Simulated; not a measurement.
# Si2Ir2Dy, a composed functional: a self-consistent calculation at fixed positions

Program: an electronic-structure code (development build), plane waves with its own PAW datasets. The cell is a known structure type with other elements put in, then strained and with its atoms displaced. It was generated, and needn't be a real material.

## Input

Lengths are in Å, energies in eV and positions fractional. Keys for the starting density, mixing and convergence are left out.

```yaml
crystal:
  lattice:
    - [0.053761, 3.997943, 0.011434]
    - [3.891179, 0.053761, 0.023095]
    - [1.943879, 2.011696, -4.962012]
  atoms:
    - { symbol: Si, position: [0.370511, 0.382022, 0.225245] }
    - { symbol: Si, position: [0.627472, 0.590278, 0.758523] }
    - { symbol: Ir, position: [0.798123, 0.293992, 0.465378] }
    - { symbol: Ir, position: [0.292263, 0.731424, 0.501237] }
    - { symbol: Dy, position: [0.034728, 0.954525, 0.997005] }
kpoints:
  mp_grid: { grid: [5, 5, 4], shift: [0.0, 0.0, 0.5] }
magnetization:
  spin_polarized: false
scf:
  occupations: { method: fermi_dirac }
  lower_state_search: "off"
hamiltonian:
  pseudopotentials: { kind: paw }
  xc: { exchange: { rpw86: 0.23, rpbe: 0.77 }, correlation: pbe }
basis:
  ecutwfc: 420
```

## Result

- Free energy: -35837.4809 eV per cell, -7167.4962 eV per atom (its zero depends on the PAW datasets)
- Energy extrapolated to zero smearing: -35837.1040 eV per cell
- Valence electrons: 62
- k-points at the start of the run: 50
- Spin: not polarised

Electrons near each atom are the smooth valence density's integral over a sphere (radii in Å: Si 1.40, Ir 1.40, Dy 1.40). The spheres may overlap, only waves up to 11 Å⁻¹ are summed, and the values aren't ionic charges.

| Atom | Electrons |
|---|---|
| Si 1 | 4.45 |
| Si 2 | 4.31 |
| Ir 3 | 16.51 |
| Ir 4 | 16.43 |
| Dy 5 | 18.04 |

Long-wave Fourier components of the smooth valence density, as its integral over the cell times exp(-iG·r), in electrons:

| h k l | d, Å | Re | Im |
|---|---|---|---|
| 0 0 1 | 4.979 | -10.4 | -2.56 |
| 1 0 0 | 3.716 | 12.2 | -3.31 |
| 1 0 1 | 3.702 | 13.6 | -3.46 |
| 0 1 0 | 3.638 | 6.44 | 4.20 |
| 0 1 1 | 3.609 | 13.3 | 4.04 |
| 1 1 1 | 2.826 | -4.15 | 6.19 |
| 1 -1 0 | 2.750 | -5.53 | -2.18 |
| 1 0 -1 | 2.560 | 9.62 | -1.82 |
| 1 0 2 | 2.547 | 8.16 | -1.65 |
| 0 1 -1 | 2.539 | 16.3 | 2.03 |
| 0 1 2 | 2.511 | 11.6 | 3.70 |
| 0 0 2 | 2.490 | 25.0 | 3.54 |
| 1 1 0 | 2.471 | 25.4 | -4.84 |
| 1 1 2 | 2.445 | 26.2 | -1.33 |

This state isn't known to be the ground state.
